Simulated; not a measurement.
# MgTlPdMn3N, PBE: a self-consistent calculation at fixed positions

Program: an electronic-structure code (development build), plane waves with its own PAW datasets. The cell is a stack of two films. It was generated, and needn't be a real material.

## Input

Lengths are in Å, energies in eV and positions fractional. Keys for the starting density, mixing and convergence are left out.

```yaml
crystal:
  lattice:
    - [3.707514, -0.007695, -0.003086]
    - [-0.007695, 3.723774, 0.000143]
    - [-0.006657, 0.000309, 8.018704]
  atoms:
    - { symbol: Mg, position: [0.413819, 0.122639, 0.295338] }
    - { symbol: Tl, position: [0.929823, 0.599365, 0.106873] }
    - { symbol: Pd, position: [0.450571, 0.917884, 0.568671] }
    - { symbol: Mn, position: [0.449758, 0.398489, 0.823352] }
    - { symbol: Mn, position: [0.958191, 0.885989, 0.839144] }
    - { symbol: Mn, position: [0.962809, 0.421268, 0.570768] }
    - { symbol: "N", position: [0.927095, 0.398447, 0.826491] }
  symmetry: { detect: false, time_reversal: true }
kpoints:
  mp_grid: { grid: [5, 5, 3], shift: [0.5, 0.0, 0.5] }
magnetization:
  spin_polarized: true
scf:
  occupations: { method: fermi_dirac }
  lower_state_search: "off"
hamiltonian:
  pseudopotentials: { kind: paw }
  xc: pbe
basis:
  ecutwfc: 420
```

## Result

- Free energy: -32419.9645 eV per cell, -4631.4235 eV per atom (its zero depends on the PAW datasets)
- Energy extrapolated to zero smearing: -32419.8754 eV per cell
- Valence electrons: 91
- k-points at the start of the run: 38
- Spin: collinear
- Total spin moment of the cell: about 3.8 μB

Electrons near each atom are the smooth valence density's integral over a sphere (radii in Å: Mg 1.40, Tl 1.40, Pd 1.40, Mn 1.40, N 1.02). The spheres may overlap, only waves up to 11 Å⁻¹ are summed, and the values aren't ionic charges. The spin moments are the program's own, from other spheres that don't overlap.

| Atom | Electrons | Spin moment, μB |
|---|---|---|
| Mg 1 | 9.07 | -0.01 |
| Tl 2 | 11.51 | 0.00 |
| Pd 3 | 17.48 | 0.17 |
| Mn 4 | 15.28 | -2.16 |
| Mn 5 | 15.36 | 2.03 |
| Mn 6 | 14.39 | 3.28 |
| N 7 | 5.30 | -0.01 |

Long-wave Fourier components of the smooth valence density, as its integral over the cell times exp(-iG·r), in electrons:

| h k l | d, Å | Re | Im |
|---|---|---|---|
| 0 0 1 | 8.019 | -5.55 | 25.7 |
| 0 0 2 | 4.009 | -2.77 | -0.59 |
| 0 1 0 | 3.724 | -3.37 | -0.83 |
| 1 0 0 | 3.708 | 3.05 | -0.73 |
| 0 1 1 | 3.377 | -9.41 | -0.18 |
| 0 1 -1 | 3.377 | -7.70 | 8.28 |
| 1 0 -1 | 3.367 | 12.9 | 1.82 |
| 1 0 1 | 3.363 | 9.19 | 9.47 |
| 0 1 2 | 2.729 | 5.36 | 12.6 |
| 0 1 -2 | 2.728 | -8.21 | 1.63 |
| 1 0 -2 | 2.724 | 2.57 | 7.55 |
| 1 0 2 | 2.720 | 7.97 | -2.13 |
| 0 0 3 | 2.673 | -24.7 | 17.2 |
| 1 -1 0 | 2.633 | -9.22 | -13.7 |

This state isn't known to be the ground state.
